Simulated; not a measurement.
# Al2HgS4, r2SCAN: a self-consistent calculation at fixed positions

Program: an electronic-structure code (development build), plane waves with its own PAW datasets. The cell is a known structure type with other elements put in, then strained and with its atoms displaced. It was generated, and needn't be a real material.

## Input

Lengths are in Å, energies in eV and positions fractional. Keys for the starting density, mixing and convergence are left out.

```yaml
crystal:
  lattice:
    - [0.003326, 5.521709, -0.00493]
    - [5.51372, 0.003326, -0.003173]
    - [2.761508, 2.767156, -5.197176]
  atoms:
    - { symbol: Al, position: [0.744431, 0.248549, 0.49873] }
    - { symbol: Hg, position: [0.002651, 0.997384, 0.995437] }
    - { symbol: S, position: [0.404716, 0.410679, 0.727603] }
    - { symbol: S, position: [0.589083, 0.122409, 0.287702] }
    - { symbol: S, position: [0.871825, 0.854899, 0.725072] }
    - { symbol: S, position: [0.142551, 0.604902, 0.269141] }
    - { symbol: Al, position: [0.485774, 0.497696, 0.002383] }
kpoints:
  mp_grid: { grid: [4, 4, 4], shift: [0.5, 0.5, 0.5] }
magnetization:
  spin_polarized: false
scf:
  occupations: { method: fermi_dirac }
  lower_state_search: "off"
hamiltonian:
  pseudopotentials: { kind: paw }
  xc: r2scan
basis:
  ecutwfc: 500
```

## Result

- Free energy: -18538.6111 eV per cell, -2648.3730 eV per atom (its zero depends on the PAW datasets)
- Energy extrapolated to zero smearing: -18538.6111 eV per cell
- Valence electrons: 50
- k-points at the start of the run: 32
- Spin: not polarised

Electrons near each atom are the smooth valence density's integral over a sphere (radii in Å: Al 1.40, Hg 1.40, S 1.32). The spheres may overlap, only waves up to 11 Å⁻¹ are summed, and the values aren't ionic charges.

| Atom | Electrons |
|---|---|
| Al 1 | 2.31 |
| Hg 2 | 18.60 |
| S 3 | 5.45 |
| S 4 | 5.42 |
| S 5 | 5.40 |
| S 6 | 5.43 |
| Al 7 | 2.35 |

Long-wave Fourier components of the smooth valence density, as the integral over the cell of the density times exp(-iG·r), in electrons:

| h k l | d, Å | Re | Im |
|---|---|---|---|
| 0 0 1 | 5.193 | 13.7 | 0.51 |
| 1 0 1 | 4.879 | 13.8 | -1.30 |
| 0 1 1 | 4.872 | 13.2 | 1.70 |
| 1 0 0 | 4.872 | 13.3 | 0.61 |
| 0 1 0 | 4.868 | 13.6 | -0.38 |
| 1 1 1 | 3.904 | 15.1 | -0.05 |
| 1 -1 0 | 3.899 | 14.9 | -0.58 |
| 1 1 2 | 3.124 | 13.5 | -10.1 |
| 1 -1 1 | 3.119 | 14.4 | 11.1 |
| 1 -1 -1 | 3.118 | 13.7 | -11.7 |
| 1 1 0 | 3.117 | 13.9 | 11.1 |
| 1 0 2 | 2.936 | 12.6 | 0.50 |
| 0 1 2 | 2.933 | 13.5 | 0.61 |
| 1 0 -1 | 2.931 | 13.3 | -1.19 |

This state isn't known to be the ground state.
